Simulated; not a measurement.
# Ag16S8, r2SCAN: a self-consistent calculation at fixed positions

Program: an electronic-structure code (development build), plane waves with its own PAW datasets. The cell is strained, with displaced atoms. It was generated, and needn't be a real material.

## Input

Lengths are in Å, energies in eV and positions fractional. Keys for the starting density, mixing and convergence are left out.

```yaml
crystal:
  lattice:
    - [8.4693, 0.024363, 0.084651]
    - [0.019952, 6.812307, -0.038295]
    - [2.480918, -0.033705, 7.258905]
  atoms:
    - { symbol: Ag, position: [0.233957, 0.046525, 0.311253] }
    - { symbol: Ag, position: [0.713601, 0.986365, 0.315177] }
    - { symbol: Ag, position: [0.249275, 0.498094, 0.189462] }
    - { symbol: Ag, position: [0.759919, 0.509223, 0.195166] }
    - { symbol: Ag, position: [0.286089, 0.973006, 0.699538] }
    - { symbol: Ag, position: [0.743701, 0.97085, 0.680236] }
    - { symbol: Ag, position: [0.208132, 0.483767, 0.814369] }
    - { symbol: Ag, position: [0.728784, 0.467656, 0.801135] }
    - { symbol: Ag, position: [0.404847, 0.332116, 0.450873] }
    - { symbol: Ag, position: [0.909769, 0.300563, 0.431273] }
    - { symbol: Ag, position: [0.070806, 0.800506, 0.080349] }
    - { symbol: Ag, position: [0.569893, 0.837553, 0.079585] }
    - { symbol: Ag, position: [0.059267, 0.678304, 0.582278] }
    - { symbol: Ag, position: [0.592084, 0.669471, 0.592449] }
    - { symbol: Ag, position: [0.422128, 0.189077, 0.944575] }
    - { symbol: Ag, position: [0.936832, 0.188119, 0.917532] }
    - { symbol: S, position: [0.112641, 0.236362, 0.132537] }
    - { symbol: S, position: [0.613584, 0.219446, 0.140854] }
    - { symbol: S, position: [0.358324, 0.73664, 0.355489] }
    - { symbol: S, position: [0.899639, 0.733255, 0.363186] }
    - { symbol: S, position: [0.405032, 0.769594, 0.858534] }
    - { symbol: S, position: [0.880651, 0.771498, 0.850658] }
    - { symbol: S, position: [0.135014, 0.26343, 0.608325] }
    - { symbol: S, position: [0.609587, 0.27159, 0.627981] }
kpoints:
  mp_grid: { grid: [3, 3, 3], shift: [0.0, 0.0, 0.5] }
magnetization:
  spin_polarized: false
scf:
  occupations: { method: fermi_dirac }
  lower_state_search: "off"
hamiltonian:
  pseudopotentials: { kind: paw }
  xc: r2scan
basis:
  ecutwfc: 500
```

## Result

- Free energy: -128908.9883 eV per cell, -5371.2078 eV per atom (its zero depends on the PAW datasets)
- Energy extrapolated to zero smearing: -128908.9872 eV per cell
- Valence electrons: 352
- k-points at the start of the run: 14
- Spin: not polarised

Electrons near each atom are the smooth valence density's integral over a sphere (radii in Å: Ag 1.40, S 1.32). The spheres may overlap, only waves up to 11 Å⁻¹ are summed, and the values aren't ionic charges.

| Atom | Electrons |
|---|---|
| Ag 1 | 18.23 |
| Ag 2 | 18.17 |
| Ag 3 | 18.27 |
| Ag 4 | 18.06 |
| Ag 5 | 18.14 |
| Ag 6 | 18.19 |
| Ag 7 | 18.10 |
| Ag 8 | 18.18 |
| Ag 9 | 18.26 |
| Ag 10 | 18.15 |
| Ag 11 | 18.18 |
| Ag 12 | 18.17 |
| Ag 13 | 18.30 |
| Ag 14 | 18.29 |
| Ag 15 | 18.14 |
| Ag 16 | 18.06 |
| S 17 | 5.65 |
| S 18 | 5.47 |
| S 19 | 5.49 |
| S 20 | 5.59 |
| S 21 | 5.60 |
| S 22 | 5.56 |
| S 23 | 5.62 |
| S 24 | 5.57 |

Long-wave Fourier components of the smooth valence density, as the integral over the cell of the density times exp(-iG·r), in electrons:

| h k l | d, Å | Re | Im |
|---|---|---|---|
| 1 0 0 | 7.987 | -0.99 | 0.73 |
| 0 0 1 | 7.233 | -2.78 | 2.90 |
| 0 1 0 | 6.812 | -2.60 | -3.47 |
| 1 0 1 | 6.556 | -2.97 | -8.20 |
| 1 1 0 | 5.206 | -19.0 | 2.43 |
| 1 -1 0 | 5.159 | -1.63 | 1.38 |
| 0 1 -1 | 4.987 | 6.62 | 3.39 |
| 0 1 1 | 4.931 | 0.79 | -4.37 |
| 1 -1 1 | 4.730 | -5.93 | -3.67 |
| 1 1 1 | 4.717 | 3.20 | 3.77 |
| 1 0 -1 | 4.647 | 4.27 | -4.07 |
| 2 0 1 | 4.125 | 9.97 | 0.03 |
| 2 0 0 | 3.993 | -43.3 | -10.6 |
| 1 1 -1 | 3.861 | -4.47 | -4.29 |

This state isn't known to be the ground state.
